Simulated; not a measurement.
# S4In2Hg, a composed functional: a self-consistent calculation at fixed positions

Program: an electronic-structure code (development build), plane waves with its own PAW datasets. The cell is a known structure type with other elements put in, at an estimated volume. It was generated, and needn't be a real material.

## Input

Lengths are in Å, energies in eV and positions fractional. Keys for the starting density, mixing and convergence are left out.

```yaml
crystal:
  lattice:
    - [0.0, 5.569198, 0.0]
    - [5.569198, 0.0, 0.0]
    - [2.784599, 2.784599, -5.568223]
  atoms:
    - { symbol: S, position: [0.35, 0.39, 0.74] }
    - { symbol: S, position: [0.61, 0.09, 0.26] }
    - { symbol: S, position: [0.91, 0.87, 0.74] }
    - { symbol: S, position: [0.13, 0.65, 0.26] }
    - { symbol: In, position: [0.75, 0.25, 0.5] }
    - { symbol: Hg, position: [0.0, 0.0, 0.0] }
    - { symbol: In, position: [0.5, 0.5, 0.0] }
kpoints:
  mp_grid: { grid: [4, 4, 3], shift: [0.5, 0.5, 0.0] }
magnetization:
  spin_polarized: false
scf:
  occupations: { method: fermi_dirac, width: 0.04 }
  lower_state_search: "off"
hamiltonian:
  pseudopotentials: { kind: paw }
  xc: { exchange: r2scan, correlation: pbe }
basis:
  ecutwfc: 500
```

## Result

- Free energy: -28676.5203 eV per cell, -4096.6458 eV per atom (its zero depends on the PAW datasets)
- Energy extrapolated to zero smearing: -28676.5203 eV per cell
- Valence electrons: 70
- k-points at the start of the run: 24
- Spin: not polarised

Electrons near each atom are the smooth valence density's integral over a sphere (radii in Å: S 1.32, In 1.40, Hg 1.40). The spheres may overlap, only waves up to 11 Å⁻¹ are summed, and the values aren't ionic charges.

| Atom | Electrons |
|---|---|
| S 1 | 5.42 |
| S 2 | 5.42 |
| S 3 | 5.42 |
| S 4 | 5.42 |
| In 5 | 11.41 |
| Hg 6 | 18.88 |
| In 7 | 11.41 |

Long-wave Fourier components of the smooth valence density, as the integral over the cell of the density times exp(-iG·r), in electrons:

| h k l | d, Å | Re | Im |
|---|---|---|---|
| 0 0 1 | 5.568 | 15.9 | 0.00 |
| 0 1 0 | 4.981 | 7.08 | -8.50 |
| 0 1 1 | 4.981 | 7.08 | 8.50 |
| 1 0 0 | 4.981 | 7.08 | 8.50 |
| 1 0 1 | 4.981 | 7.08 | -8.50 |
| 1 1 1 | 3.938 | 14.6 | 0.00 |
| 1 -1 0 | 3.938 | 14.6 | 0.00 |
| 1 1 0 | 3.215 | 29.1 | 11.7 |
| 1 1 2 | 3.215 | 29.1 | -11.7 |
| 1 -1 1 | 3.215 | 29.1 | 11.7 |
| 1 -1 -1 | 3.215 | 29.1 | -11.7 |
| 0 1 2 | 3.089 | 4.60 | -8.43 |
| 0 1 -1 | 3.089 | 4.60 | 8.43 |
| 1 0 2 | 3.089 | 4.60 | 8.43 |

This state isn't known to be the ground state.
